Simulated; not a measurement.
# Tm2Fe4, PBE: a self-consistent calculation at fixed positions

Program: an electronic-structure code (development build), plane waves with its own PAW datasets. The cell is a known structure type with other elements put in, then strained and with its atoms displaced. It was generated, and needn't be a real material.

## Input

Lengths are in Å, energies in eV and positions fractional. Keys for the starting density, mixing and convergence are left out.

```yaml
crystal:
  lattice:
    - [0.000105, 3.699985, 3.789025]
    - [3.741986, 0.021014, 3.768116]
    - [3.829053, 3.766142, -0.066053]
  atoms:
    - { symbol: Tm, position: [0.001011, 0.982346, 0.009287] }
    - { symbol: Tm, position: [0.267293, 0.237713, 0.238722] }
    - { symbol: Fe, position: [0.629369, 0.624449, 0.621628] }
    - { symbol: Fe, position: [0.120058, 0.64172, 0.620181] }
    - { symbol: Fe, position: [0.636718, 0.615921, 0.126229] }
    - { symbol: Fe, position: [0.630216, 0.096242, 0.615059] }
kpoints:
  mp_grid: { grid: [4, 4, 4], shift: [0.0, 0.5, 0.5] }
magnetization:
  spin_polarized: false
scf:
  occupations: { method: fermi_dirac }
  lower_state_search: "off"
hamiltonian:
  pseudopotentials: { kind: paw }
  xc: pbe
basis:
  ecutwfc: 420
```

## Result

- Free energy: -43742.5113 eV per cell, -7290.4185 eV per atom (its zero depends on the PAW datasets)
- Energy extrapolated to zero smearing: -43741.9458 eV per cell
- Valence electrons: 110
- k-points at the start of the run: 32
- Spin: not polarised

Electrons near each atom are the smooth valence density's integral over a sphere (radii in Å: Tm 1.40, Fe 1.40). The spheres may overlap, only waves up to 11 Å⁻¹ are summed, and the values aren't ionic charges.

| Atom | Electrons |
|---|---|
| Tm 1 | 20.93 |
| Tm 2 | 20.93 |
| Fe 3 | 15.56 |
| Fe 4 | 15.54 |
| Fe 5 | 15.53 |
| Fe 6 | 15.56 |

Long-wave Fourier components of the smooth valence density, as its integral over the cell times exp(-iG·r), in electrons:

| h k l | d, Å | Re | Im |
|---|---|---|---|
| 0 0 1 | 4.441 | -0.20 | -1.90 |
| 1 1 1 | 4.340 | 0.46 | -0.67 |
| 1 0 0 | 4.337 | -0.80 | 1.91 |
| 0 1 0 | 4.306 | 3.00 | 4.74 |
| 1 1 0 | 3.811 | -1.56 | 2.24 |
| 0 1 1 | 3.784 | -4.22 | -2.04 |
| 1 0 1 | 3.722 | 0.54 | -0.52 |
| 1 0 -1 | 2.716 | 29.3 | -2.74 |
| 1 1 2 | 2.684 | 28.9 | 4.32 |
| 0 1 -1 | 2.678 | 29.1 | -1.03 |
| 1 2 1 | 2.655 | 29.5 | -1.29 |
| 2 1 1 | 2.647 | 28.8 | 0.85 |
| 1 -1 0 | 2.623 | 28.8 | -5.23 |
| 1 1 -1 | 2.318 | 25.3 | -24.3 |

This state isn't known to be the ground state.
